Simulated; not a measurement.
# FeAl, a composed functional: a self-consistent calculation at fixed positions

Program: an electronic-structure code (development build), plane waves with its own PAW datasets. The cell is strained, with displaced atoms. It was generated, and needn't be a real material.

## Input

Lengths are in Å, energies in eV and positions fractional. Keys for the starting density, mixing and convergence are left out.

```yaml
crystal:
  lattice:
    - [2.934235, -0.069502, -0.01044]
    - [-0.069502, 2.969308, 0.052132]
    - [-0.01044, 0.052132, 3.056277]
  atoms:
    - { symbol: Fe, position: [0.51516, 0.489453, 0.512979] }
    - { symbol: Al, position: [0.980753, 0.008045, 0.007973] }
kpoints:
  mp_grid: { grid: [6, 6, 6], shift: [0.0, 0.0, 0.0] }
magnetization:
  spin_polarized: false
scf:
  occupations: { method: fermi_dirac, width: 0.1008 }
  lower_state_search: "off"
hamiltonian:
  pseudopotentials: { kind: paw }
  xc: { exchange: rpw86, correlation: pbe }
basis:
  ecutwfc: 420
```

## Result

- Free energy: -5054.4931 eV per cell, -2527.2466 eV per atom (its zero depends on the PAW datasets)
- Energy extrapolated to zero smearing: -5054.4377 eV per cell
- Valence electrons: 19
- k-points at the start of the run: 112
- Spin: not polarised

Electrons near each atom are the smooth valence density's integral over a sphere (radii in Å: Fe 1.40, Al 1.40). The spheres may overlap, only waves up to 11 Å⁻¹ are summed, and the values aren't ionic charges.

| Atom | Electrons |
|---|---|
| Fe 1 | 15.80 |
| Al 2 | 2.42 |

Long-wave Fourier components of the smooth valence density, as its integral over the cell times exp(-iG·r), in electrons:

| h k l | d, Å | Re | Im |
|---|---|---|---|
| 0 0 1 | 3.055 | -11.0 | 0.92 |
| 0 1 0 | 2.966 | -10.9 | -0.79 |
| 1 0 0 | 2.932 | -10.8 | 1.16 |
| 0 1 1 | 2.165 | 8.95 | -0.13 |
| 1 -1 0 | 2.136 | 8.70 | -1.44 |
| 1 0 -1 | 2.121 | 8.75 | -0.13 |
| 1 0 1 | 2.109 | 8.56 | -1.55 |
| 0 1 -1 | 2.092 | 8.52 | 1.28 |
| 1 1 0 | 2.038 | 8.38 | -0.25 |
| 1 -1 -1 | 1.775 | -7.54 | 0.56 |
| 1 -1 1 | 1.727 | -7.12 | 1.70 |
| 1 1 1 | 1.711 | -7.20 | 0.78 |
| 1 1 -1 | 1.680 | -7.08 | -0.39 |
| 0 0 2 | 1.527 | 5.89 | -0.98 |

This state isn't known to be the ground state.
